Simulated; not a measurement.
# ZnAgF3, PBE: a self-consistent calculation at fixed positions

Program: an electronic-structure code (development build), plane waves with its own PAW datasets. The cell matches entry 4119063 of the Crystallography Open Database, at 0.974 times its volume per atom.

## Input

Lengths are in Å, energies in eV and positions fractional. Keys for the starting density, mixing and convergence are left out.

```yaml
crystal:
  lattice:
    - [3.856256, 0.0, 0.0]
    - [0.0, 3.856256, 0.0]
    - [0.0, 0.0, 3.856256]
  atoms:
    - { symbol: Zn, position: [0.5, 0.5, 0.5] }
    - { symbol: Ag, position: [0.0, 0.0, 0.0] }
    - { symbol: F, position: [0.5, 0.5, 0.0] }
    - { symbol: F, position: [0.0, 0.5, 0.5] }
    - { symbol: F, position: [0.5, 0.0, 0.5] }
kpoints:
  mp_grid: { grid: [5, 5, 5], shift: [0.0, 0.0, 0.0] }
magnetization:
  spin_polarized: false
scf:
  occupations: { method: fermi_dirac, width: 0.1019 }
  lower_state_search: "off"
hamiltonian:
  pseudopotentials: { kind: paw }
  xc: pbe
basis:
  ecutwfc: 420
```

## Result

- Free energy: -13334.4344 eV per cell, -2666.8869 eV per atom (its zero depends on the PAW datasets)
- Energy extrapolated to zero smearing: -13334.4343 eV per cell
- Valence electrons: 52
- k-points at the start of the run: 10
- Spin: not polarised

Electrons near each atom are the smooth valence density's integral over a sphere (radii in Å: Zn 1.40, Ag 1.40, F 0.96). The spheres may overlap, only waves up to 11 Å⁻¹ are summed, and the values aren't ionic charges.

| Atom | Electrons |
|---|---|
| Zn 1 | 12.41 |
| Ag 2 | 17.68 |
| F 3 | 6.76 |
| F 4 | 6.76 |
| F 5 | 6.76 |

Long-wave Fourier components of the smooth valence density, as its integral over the cell times exp(-iG·r), in electrons:

| h k l | d, Å | Re | Im |
|---|---|---|---|
| 0 0 1 | 3.856 | -0.83 | 0.00 |
| 0 1 0 | 3.856 | -0.83 | 0.00 |
| 1 0 0 | 3.856 | -0.83 | 0.00 |
| 0 1 1 | 2.727 | 14.6 | 0.00 |
| 0 1 -1 | 2.727 | 14.6 | 0.00 |
| 1 0 1 | 2.727 | 14.6 | 0.00 |
| 1 0 -1 | 2.727 | 14.6 | 0.00 |
| 1 1 0 | 2.727 | 14.6 | 0.00 |
| 1 -1 0 | 2.727 | 14.6 | 0.00 |
| 1 1 1 | 2.226 | 16.0 | 0.00 |
| 1 1 -1 | 2.226 | 16.0 | 0.00 |
| 1 -1 1 | 2.226 | 16.0 | 0.00 |
| 1 -1 -1 | 2.226 | 16.0 | 0.00 |
| 0 0 2 | 1.928 | 25.9 | 0.00 |

This state isn't known to be the ground state.
